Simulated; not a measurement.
# F6K2Mn2, PBE +U: a self-consistent calculation at fixed positions

Program: an electronic-structure code (development build), plane waves with its own PAW datasets. The cell is strained, with displaced atoms. It was generated, and needn't be a real material.

## Input

Lengths are in Å, energies in eV and positions fractional. Keys for the starting density, mixing and convergence are left out.

```yaml
crystal:
  lattice:
    - [4.363855, -0.096877, -4.050029]
    - [-0.075808, 4.042764, 0.021069]
    - [4.36639, -0.05474, 4.052564]
  atoms:
    - { symbol: F, position: [0.242545, 0.035442, 0.237052], spin: 0.0 }
    - { symbol: F, position: [0.736147, 0.004612, 0.79114], spin: 0.0 }
    - { symbol: F, position: [0.009865, 0.468414, 0.024325], spin: 0.0 }
    - { symbol: F, position: [0.488448, 0.503466, 0.47603], spin: 0.0 }
    - { symbol: F, position: [0.266541, 0.970776, 0.728292], spin: 0.0 }
    - { symbol: F, position: [0.716975, 0.99747, 0.241952], spin: 0.0 }
    - { symbol: K, position: [0.013503, 0.480725, 0.443864], spin: 0.0 }
    - { symbol: K, position: [0.484016, 0.471752, 0.98396], spin: 0.0 }
    - { symbol: Mn, position: [0.026931, 0.034351, 0.002875], spin: 4.5 }
    - { symbol: Mn, position: [0.540771, 0.030295, 0.483225], spin: -4.5 }
kpoints:
  mp_grid: { grid: [3, 5, 3], shift: [0.0, 0.5, 0.0] }
magnetization:
  spin_polarized: true
scf:
  occupations: { method: fermi_dirac, width: 0.0199 }
hamiltonian:
  pseudopotentials: { kind: paw }
  xc: pbe
  hubbard:
    projectors: all-electron-ortho-atomic
    sites: [{ species: Mn, l: d, u_eff: 4.86 }]
basis:
  ecutwfc: 420
```

## Result

- Free energy: -15728.8278 eV per cell, -1572.8828 eV per atom (its zero depends on the PAW datasets)
- Energy extrapolated to zero smearing: -15728.8278 eV per cell
- Valence electrons: 90
- k-points at the start of the run: 23
- Spin: collinear
- Total spin moment of the cell: about 0.0 μB

Electrons near each atom are the smooth valence density's integral over a sphere (radii in Å: F 0.96, K 1.40, Mn 1.40). The spheres may overlap, only waves up to 11 Å⁻¹ are summed, and the values aren't ionic charges. The spin moments are the program's own, from other spheres that don't overlap.

| Atom | Electrons | Spin moment, μB |
|---|---|---|
| F 1 | 6.75 | 0.03 |
| F 2 | 6.70 | -0.01 |
| F 3 | 6.82 | 0.06 |
| F 4 | 6.76 | -0.06 |
| F 5 | 6.73 | 0.01 |
| F 6 | 6.84 | -0.04 |
| K 7 | 7.86 | 0.00 |
| K 8 | 7.85 | 0.00 |
| Mn 9 | 14.70 | 3.75 |
| Mn 10 | 14.88 | -3.67 |

Long-wave Fourier components of the smooth valence density, as its integral over the cell times exp(-iG·r), in electrons:

| h k l | d, Å | Re | Im |
|---|---|---|---|
| 0 0 1 | 5.940 | 2.19 | -5.67 |
| 1 0 0 | 5.935 | -2.15 | -1.31 |
| 1 0 1 | 4.363 | 23.5 | -4.97 |
| 1 0 -1 | 4.051 | 23.1 | -0.78 |
| 0 1 0 | 4.041 | 23.1 | -8.05 |
| 1 -1 0 | 3.391 | -1.59 | 4.32 |
| 0 1 -1 | 3.368 | 3.99 | -3.84 |
| 0 1 1 | 3.315 | -1.31 | -0.55 |
| 1 1 0 | 3.291 | -2.04 | 1.36 |
| 1 -1 1 | 3.019 | 20.5 | 1.83 |
| 0 0 2 | 2.970 | 18.5 | 5.80 |
| 2 0 0 | 2.967 | 18.0 | -10.8 |
| 1 1 1 | 2.913 | 17.0 | -0.47 |
| 1 -1 -1 | 2.876 | 18.2 | 0.85 |

This state isn't known to be the ground state.
